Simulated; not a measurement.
# SC2NH5, a composed functional: a self-consistent calculation at fixed positions

Program: an electronic-structure code (development build), plane waves with its own PAW datasets. The system is an isolated atom, molecule or cluster in a periodic box.

## Input

Lengths are in Å, energies in eV and positions fractional. Keys for the starting density, mixing and convergence are left out.

```yaml
crystal:
  lattice:
    - [12.932399, 0.0, 0.0]
    - [0.0, 13.055346, 0.0]
    - [0.0, 0.0, 12.162703]
  atoms:
    - { symbol: S, position: [0.444974448, 0.359658973, 0.511435353], spin: 0.0 }
    - { symbol: C, position: [0.488068599, 0.455157786, 0.416107834], spin: -1.0 }
    - { symbol: "N", position: [0.591908769, 0.495657821, 0.438194915], spin: 1.0 }
    - { symbol: C, position: [0.572817397, 0.580619516, 0.520558274], spin: 0.0 }
    - { symbol: H, position: [0.361812623, 0.407797164, 0.554279426], spin: 0.0 }
    - { symbol: H, position: [0.430634766, 0.51318286, 0.404195513], spin: 0.0 }
    - { symbol: H, position: [0.53328691, 0.545233821, 0.595804487], spin: 0.0 }
    - { symbol: H, position: [0.51740655, 0.640341027, 0.492453205], spin: 0.0 }
    - { symbol: H, position: [0.638187377, 0.617557881, 0.53981292], spin: 0.0 }
kpoints:
  mp_grid: { grid: [1, 1, 1], shift: [0.0, 0.0, 0.0] }
magnetization:
  spin_polarized: true
scf:
  occupations: { method: fermi_dirac }
hamiltonian:
  pseudopotentials: { kind: paw }
  xc: { exchange: r2scan, correlation: pbesol }
basis:
  ecutwfc: 500
```

## Result

- Free energy: -1877.0523 eV per cell, -208.5614 eV per atom (its zero depends on the PAW datasets)
- Energy extrapolated to zero smearing: -1877.0523 eV per cell
- Valence electrons: 24
- k-points at the start of the run: 1
- Spin: collinear
- Total spin moment of the cell: about 0.0 μB

Electrons near each atom are the smooth valence density's integral over a sphere (radii in Å: S 1.32, C 1.06, N 1.02, H 0.66). The spheres may overlap, only waves up to 11 Å⁻¹ are summed, and the values aren't ionic charges. The spin moments are the program's own, from other spheres that don't overlap.

| Atom | Electrons | Spin moment, μB |
|---|---|---|
| S 1 | 5.67 | 0.00 |
| C 2 | 4.27 | -0.17 |
| N 3 | 4.98 | 0.45 |
| C 4 | 4.65 | -0.02 |
| H 5 | 0.76 | -0.01 |
| H 6 | 0.91 | 0.01 |
| H 7 | 0.82 | 0.02 |
| H 8 | 0.86 | 0.02 |
| H 9 | 1.01 | 0.00 |

Long-wave Fourier components of the smooth valence density, as its integral over the cell times exp(-iG·r), in electrons:

| h k l | d, Å | Re | Im |
|---|---|---|---|
| 0 1 0 | 13.055 | -19.7 | -2.68 |
| 1 0 0 | 12.932 | -20.9 | 2.19 |
| 0 0 1 | 12.163 | -21.8 | -2.46 |
| 1 1 0 | 9.188 | 13.9 | -0.10 |
| 1 -1 0 | 9.188 | 20.3 | -5.03 |
| 0 1 1 | 8.899 | 17.1 | 5.01 |
| 0 1 -1 | 8.899 | 18.3 | -0.25 |
| 1 0 1 | 8.860 | 19.4 | 0.23 |
| 1 0 -1 | 8.860 | 18.4 | -4.30 |
| 1 1 1 | 7.331 | -12.3 | -2.62 |
| 1 1 -1 | 7.331 | -12.4 | 3.00 |
| 1 -1 1 | 7.331 | -19.5 | 2.61 |
| 1 -1 -1 | 7.331 | -17.3 | 6.54 |
| 0 2 0 | 6.528 | 10.4 | 2.56 |

This state isn't known to be the ground state.
